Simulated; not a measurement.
# SiGaLi, a composed functional: a self-consistent calculation at fixed positions

Program: an electronic-structure code (development build), plane waves with its own PAW datasets. The cell is a crystal's, with a point defect. It was generated, and needn't be a real material.

## Input

Lengths are in Å, energies in eV and positions fractional. Keys for the starting density, mixing and convergence are left out.

```yaml
crystal:
  lattice:
    - [-0.000781, 3.022893, 3.014542]
    - [3.022961, 0.008764, 3.004997]
    - [3.026971, 3.017358, 0.004753]
  atoms:
    - { symbol: Si, position: [0.49715, 0.516471, 0.47758] }
    - { symbol: Ga, position: [0.932328, 0.031167, 0.036195] }
    - { symbol: Li, position: [0.226889, 0.250187, 0.232901] }
kpoints:
  mp_grid: { grid: [5, 5, 5], shift: [0.0, 0.0, 0.0] }
magnetization:
  spin_polarized: false
scf:
  occupations: { method: tetrahedron }
  lower_state_search: "off"
hamiltonian:
  pseudopotentials: { kind: paw }
  xc:
    exchange: { pbe: { weight: 1.0, kappa: 0.71, mu: 0.2694 } }
    correlation: lyp
basis:
  ecutwfc: 420
```

## Result

- Free energy: -4651.7467 eV per cell, -1550.5822 eV per atom (its zero depends on the PAW datasets)
- Valence electrons: 20
- k-points at the start of the run: 63
- Spin: not polarised

Electrons near each atom are the smooth valence density's integral over a sphere (radii in Å: Si 1.40, Ga 1.40, Li 1.40). The spheres may overlap, only waves up to 11 Å⁻¹ are summed, and the values aren't ionic charges.

| Atom | Electrons |
|---|---|
| Si 1 | 3.04 |
| Ga 2 | 11.85 |
| Li 3 | 3.10 |

Long-wave Fourier components of the smooth valence density, as the integral over the cell of the density times exp(-iG·r), in electrons:

| h k l | d, Å | Re | Im |
|---|---|---|---|
| 1 0 0 | 3.489 | 7.64 | 2.01 |
| 1 1 1 | 3.488 | 7.69 | 1.90 |
| 0 0 1 | 3.480 | 8.21 | -4.48 |
| 0 1 0 | 3.474 | 8.04 | -3.79 |
| 0 1 1 | 3.025 | 7.51 | -3.92 |
| 1 0 1 | 3.016 | 8.15 | 1.48 |
| 1 1 0 | 3.007 | 8.04 | 1.70 |
| 1 1 2 | 2.137 | 8.71 | -1.06 |
| 1 -1 0 | 2.135 | 7.52 | 4.48 |
| 1 0 -1 | 2.135 | 7.44 | 4.48 |
| 2 1 1 | 2.135 | 8.15 | 3.60 |
| 1 2 1 | 2.131 | 8.73 | -1.03 |
| 0 1 -1 | 2.124 | 8.93 | 0.03 |
| 1 -1 -1 | 1.824 | 4.31 | 6.20 |

This state isn't known to be the ground state.
